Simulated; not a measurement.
# KTbSe2, PBE: a self-consistent calculation at fixed positions

Program: an electronic-structure code (development build), plane waves with its own PAW datasets. The cell is a known structure type with other elements put in, then strained and with its atoms displaced. It was generated, and needn't be a real material.

## Input

Lengths are in Å, energies in eV and positions fractional. Keys for the starting density, mixing and convergence are left out.

```yaml
crystal:
  lattice:
    - [4.054463, 0.004029, -0.004649]
    - [-2.023742, 3.633074, -0.093908]
    - [-2.034437, 1.009643, 7.296666]
  atoms:
    - { symbol: K, position: [0.967174, 0.065445, 0.011103] }
    - { symbol: Tb, position: [0.516561, 0.545197, 0.477183] }
    - { symbol: Se, position: [0.178639, 0.794788, 0.709335] }
    - { symbol: Se, position: [0.689889, 0.138442, 0.276825] }
kpoints:
  mp_grid: { grid: [5, 5, 3], shift: [0.5, 0.5, 0.0] }
magnetization:
  spin_polarized: false
scf:
  occupations: { method: fermi_dirac }
  lower_state_search: "off"
hamiltonian:
  pseudopotentials: { kind: paw }
  xc: pbe
basis:
  ecutwfc: 420
```

## Result

- Free energy: -22420.0489 eV per cell, -5605.0122 eV per atom (its zero depends on the PAW datasets)
- Energy extrapolated to zero smearing: -22419.6416 eV per cell
- Valence electrons: 60
- k-points at the start of the run: 38
- Spin: not polarised

Electrons near each atom are the smooth valence density's integral over a sphere (radii in Å: K 1.40, Tb 1.40, Se 1.40). The spheres may overlap, only waves up to 11 Å⁻¹ are summed, and the values aren't ionic charges.

| Atom | Electrons |
|---|---|
| K 1 | 7.95 |
| Tb 2 | 16.96 |
| Se 3 | 15.09 |
| Se 4 | 15.27 |

Long-wave Fourier components of the smooth valence density, as the integral over the cell of the density times exp(-iG·r), in electrons:

| h k l | d, Å | Re | Im |
|---|---|---|---|
| 0 0 1 | 7.319 | -15.3 | -3.23 |
| 0 0 2 | 3.659 | -3.77 | 1.00 |
| 0 1 0 | 3.614 | 4.09 | 3.75 |
| 1 0 0 | 3.482 | -6.42 | 2.90 |
| 1 -1 -1 | 3.479 | -15.8 | 1.95 |
| 1 0 -1 | 3.400 | -3.99 | -10.0 |
| 0 1 1 | 3.393 | -4.46 | -10.1 |
| 1 -1 0 | 3.391 | -2.95 | 1.41 |
| 0 1 -1 | 3.106 | 32.6 | -3.84 |
| 1 -1 -2 | 2.941 | 36.4 | 4.64 |
| 1 0 1 | 2.939 | 35.1 | 10.4 |
| 1 0 -2 | 2.796 | 1.76 | 8.35 |
| 1 -1 1 | 2.788 | 7.20 | 2.42 |
| 0 1 2 | 2.727 | -8.13 | -2.77 |

This state isn't known to be the ground state. Spin polarisation was switched off, and a magnetic state may lie much lower.
